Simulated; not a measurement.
# Cu2Au2Rh3Sc, r2SCAN: a self-consistent calculation at fixed positions

Program: an electronic-structure code (development build), plane waves with its own PAW datasets. The cell is a stack of two films. It was generated, and needn't be a real material.

## Input

Lengths are in Å, energies in eV and positions fractional. Keys for the starting density, mixing and convergence are left out.

```yaml
crystal:
  lattice:
    - [3.893929, -0.038101, 0.013904]
    - [-0.038101, 3.924068, -0.008981]
    - [0.030132, -0.019464, 8.58908]
  atoms:
    - { symbol: Cu, position: [0.867097, 0.742119, 0.336395], spin: 1.0 }
    - { symbol: Cu, position: [0.375237, 0.180975, 0.338375], spin: 1.0 }
    - { symbol: Au, position: [0.359764, 0.788814, 0.100004] }
    - { symbol: Au, position: [0.84476, 0.209393, 0.16265] }
    - { symbol: Rh, position: [0.642775, 0.317707, 0.605663], spin: -1.0 }
    - { symbol: Rh, position: [0.309144, 0.291518, 0.866143], spin: -1.0 }
    - { symbol: Rh, position: [0.664973, 0.759854, 0.831019], spin: -1.0 }
    - { symbol: Sc, position: [0.189945, 0.844419, 0.646349] }
kpoints:
  mp_grid: { grid: [5, 5, 2], shift: [0.0, 0.0, 0.0] }
magnetization:
  spin_polarized: true
scf:
  occupations: { method: fermi_dirac }
hamiltonian:
  pseudopotentials: { kind: paw }
  xc: r2scan
basis:
  ecutwfc: 500
```

## Result

- Free energy: -60974.4039 eV per cell, -7621.8005 eV per atom (its zero depends on the PAW datasets)
- Energy extrapolated to zero smearing: -60974.3028 eV per cell
- Valence electrons: 138
- k-points at the start of the run: 26
- Spin: collinear, with every site's spin moment under 0.01 μB

Electrons near each atom are the smooth valence density's integral over a sphere (radii in Å: Cu 1.40, Au 1.40, Rh 1.40, Sc 1.40). The spheres may overlap, only waves up to 11 Å⁻¹ are summed, and the values aren't ionic charges.

| Atom | Electrons |
|---|---|
| Cu 1 | 18.61 |
| Cu 2 | 18.74 |
| Au 3 | 18.05 |
| Au 4 | 18.13 |
| Rh 5 | 16.33 |
| Rh 6 | 16.43 |
| Rh 7 | 16.58 |
| Sc 8 | 9.85 |

Long-wave Fourier components of the smooth valence density, as its integral over the cell times exp(-iG·r), in electrons:

| h k l | d, Å | Re | Im |
|---|---|---|---|
| 0 0 1 | 8.589 | 4.31 | -13.1 |
| 0 0 2 | 4.294 | -24.8 | 5.98 |
| 0 1 0 | 3.924 | 9.46 | -3.47 |
| 1 0 0 | 3.893 | -18.1 | 3.38 |
| 0 1 -1 | 3.575 | 2.98 | 17.7 |
| 0 1 1 | 3.563 | -0.74 | -4.86 |
| 1 0 1 | 3.555 | -1.34 | -20.9 |
| 1 0 -1 | 3.537 | -6.78 | 3.62 |
| 0 1 -2 | 2.903 | -1.39 | 1.19 |
| 1 0 2 | 2.894 | 0.01 | -11.0 |
| 0 1 2 | 2.890 | -8.28 | -2.09 |
| 1 0 -2 | 2.874 | -8.15 | -4.06 |
| 0 0 3 | 2.863 | 5.04 | 3.33 |
| 1 -1 0 | 2.791 | 8.08 | -19.5 |

This state isn't known to be the ground state.
